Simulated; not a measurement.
# Fe2Na4O4, r2SCAN: a self-consistent calculation at fixed positions

Program: an electronic-structure code (development build), plane waves with its own PAW datasets. The cell is a known structure type with other elements put in, at an estimated volume. It was generated, and needn't be a real material.

## Input

Lengths are in Å, energies in eV and positions fractional. Keys for the starting density, mixing and convergence are left out.

```yaml
crystal:
  lattice:
    - [2.856639, 0.0, 0.0]
    - [1.42832, -5.135873, 0.0]
    - [0.0, 0.0, -8.387579]
  atoms:
    - { symbol: Fe, position: [0.1219, 0.7562, 0.0] }
    - { symbol: Fe, position: [0.8781, 0.2438, 0.5] }
    - { symbol: Na, position: [0.3944, 0.2112, 0.1526] }
    - { symbol: Na, position: [0.6056, 0.7888, 0.6526] }
    - { symbol: Na, position: [0.1479, 0.7042, 0.3306] }
    - { symbol: Na, position: [0.8521, 0.2958, 0.8306] }
    - { symbol: O, position: [0.4799, 0.0402, 0.4099] }
    - { symbol: O, position: [0.5201, 0.9598, 0.9099] }
    - { symbol: O, position: [0.2795, 0.441, 0.5922] }
    - { symbol: O, position: [0.7205, 0.559, 0.0922] }
kpoints:
  mp_grid: { grid: [6, 4, 2], shift: [0.5, 0.5, 0.5] }
magnetization:
  spin_polarized: true
  magnetic_field: 24.52
scf:
  occupations: { method: fermi_dirac, width: 0.044 }
hamiltonian:
  pseudopotentials: { kind: paw }
  xc: r2scan
total_charge: -2
basis:
  ecutwfc: 500
```

## Result

- Free energy: -17184.5485 eV per cell, -1718.4549 eV per atom (its zero depends on the PAW datasets)
- Energy extrapolated to zero smearing: -17184.5485 eV per cell
- Valence electrons: 94
- k-points at the start of the run: 12
- Spin: collinear
- Total spin moment of the cell: about 2.0 μB

Electrons near each atom are the smooth valence density's integral over a sphere (radii in Å: Fe 1.40, Na 1.40, O 0.95). The spheres may overlap, only waves up to 11 Å⁻¹ are summed, and the values aren't ionic charges. The spin moments are the program's own, from other spheres that don't overlap.

| Atom | Electrons | Spin moment, μB |
|---|---|---|
| Fe 1 | 16.67 | 0.89 |
| Fe 2 | 16.67 | 0.89 |
| Na 3 | 8.58 | 0.00 |
| Na 4 | 8.58 | 0.00 |
| Na 5 | 8.53 | 0.00 |
| Na 6 | 8.53 | 0.00 |
| O 7 | 5.79 | 0.01 |
| O 8 | 5.79 | 0.01 |
| O 9 | 5.78 | 0.01 |
| O 10 | 5.78 | 0.01 |

Long-wave Fourier components of the smooth valence density, as its integral over the cell times exp(-iG·r), in electrons:

| h k l | d, Å | Re | Im |
|---|---|---|---|
| 0 1 0 | 5.136 | 0.87 | 0.00 |
| 0 1 1 | 4.380 | 1.36 | 17.0 |
| 0 1 -1 | 4.380 | -1.36 | 17.0 |
| 0 0 2 | 4.194 | 22.4 | -1.49 |
| 0 1 2 | 3.248 | 2.22 | 9.99 |
| 0 1 -2 | 3.248 | 2.22 | -9.99 |
| 1 0 0 | 2.752 | 3.30 | 0.00 |
| 1 1 0 | 2.752 | 3.35 | 0.00 |
| 1 0 1 | 2.615 | -11.1 | -6.69 |
| 1 0 -1 | 2.615 | 11.1 | -6.69 |
| 1 1 1 | 2.615 | 11.1 | 6.74 |
| 1 1 -1 | 2.615 | -11.1 | 6.74 |
| 0 2 0 | 2.568 | -28.8 | 0.00 |
| 0 1 3 | 2.456 | -2.86 | 42.2 |

This state isn't known to be the ground state.
